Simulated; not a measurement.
# Se8Sm4N2Bi2, PBE: a self-consistent calculation at fixed positions

Program: an electronic-structure code (development build), plane waves with its own PAW datasets. The cell is a known structure type with other elements put in, at an estimated volume. It was generated, and needn't be a real material.

## Input

Lengths are in Å, energies in eV and positions fractional. Keys for the starting density, mixing and convergence are left out.

```yaml
crystal:
  lattice:
    - [4.037145, 0.0, 0.0]
    - [2.018572, -7.010779, 0.0]
    - [0.0, 0.0, -13.931633]
  atoms:
    - { symbol: Se, position: [0.25978, 0.48044, 0.39159] }
    - { symbol: Se, position: [0.74022, 0.51956, 0.89159] }
    - { symbol: Se, position: [0.74022, 0.51956, 0.60841] }
    - { symbol: Se, position: [0.25978, 0.48044, 0.10841] }
    - { symbol: Sm, position: [0.36592, 0.26816, 0.93875] }
    - { symbol: Sm, position: [0.63408, 0.73184, 0.43875] }
    - { symbol: Sm, position: [0.63408, 0.73184, 0.06125] }
    - { symbol: Sm, position: [0.36592, 0.26816, 0.56125] }
    - { symbol: "N", position: [0.83369, 0.33262, 0.75] }
    - { symbol: "N", position: [0.16631, 0.66738, 0.25] }
    - { symbol: Se, position: [0.42192, 0.15616, 0.75] }
    - { symbol: Se, position: [0.57808, 0.84384, 0.25] }
    - { symbol: Bi, position: [0.1072, 0.7856, 0.75] }
    - { symbol: Bi, position: [0.8928, 0.2144, 0.25] }
    - { symbol: Se, position: [0.0, 0.0, 0.0] }
    - { symbol: Se, position: [0.0, 0.0, 0.5] }
kpoints:
  mp_grid: { grid: [5, 3, 2], shift: [0.5, 0.5, 0.0] }
magnetization:
  spin_polarized: false
scf:
  occupations: { method: fermi_dirac, width: 0.0963 }
  lower_state_search: "off"
hamiltonian:
  pseudopotentials: { kind: paw }
  xc: pbe
basis:
  ecutwfc: 420
```

## Result

- Free energy: -102280.6517 eV per cell, -6392.5407 eV per atom (its zero depends on the PAW datasets)
- Energy extrapolated to zero smearing: -102279.1402 eV per cell
- Valence electrons: 232
- k-points at the start of the run: 16
- Spin: not polarised

Electrons near each atom are the smooth valence density's integral over a sphere (radii in Å: Se 1.40, Sm 1.40, N 1.02, Bi 1.40). The spheres may overlap, only waves up to 11 Å⁻¹ are summed, and the values aren't ionic charges.

| Atom | Electrons |
|---|---|
| Se 1 | 15.11 |
| Se 2 | 15.11 |
| Se 3 | 15.11 |
| Se 4 | 15.11 |
| Sm 5 | 13.81 |
| Sm 6 | 13.81 |
| Sm 7 | 13.81 |
| Sm 8 | 13.81 |
| N 9 | 4.39 |
| N 10 | 4.39 |
| Se 11 | 14.98 |
| Se 12 | 14.98 |
| Bi 13 | 12.56 |
| Bi 14 | 12.56 |
| Se 15 | 15.11 |
| Se 16 | 15.11 |

Long-wave Fourier components of the smooth valence density, as its integral over the cell times exp(-iG·r), in electrons:

| h k l | d, Å | Re | Im |
|---|---|---|---|
| 0 1 0 | 7.011 | -17.8 | 0.00 |
| 0 0 2 | 6.966 | 17.0 | 0.00 |
| 0 1 1 | 6.263 | 23.0 | 0.00 |
| 0 1 -1 | 6.263 | -23.0 | 0.00 |
| 0 1 2 | 4.941 | -3.92 | 0.00 |
| 0 1 -2 | 4.941 | -3.92 | 0.00 |
| 1 0 0 | 3.880 | -9.06 | 0.00 |
| 1 1 0 | 3.880 | -9.06 | 0.00 |
| 0 1 3 | 3.872 | 25.1 | 0.00 |
| 0 1 -3 | 3.872 | -25.1 | 0.00 |
| 1 0 1 | 3.737 | -2.42 | 0.00 |
| 1 0 -1 | 3.737 | 2.42 | 0.00 |
| 1 1 1 | 3.737 | 2.42 | 0.00 |
| 1 1 -1 | 3.737 | -2.42 | 0.00 |

This state isn't known to be the ground state.
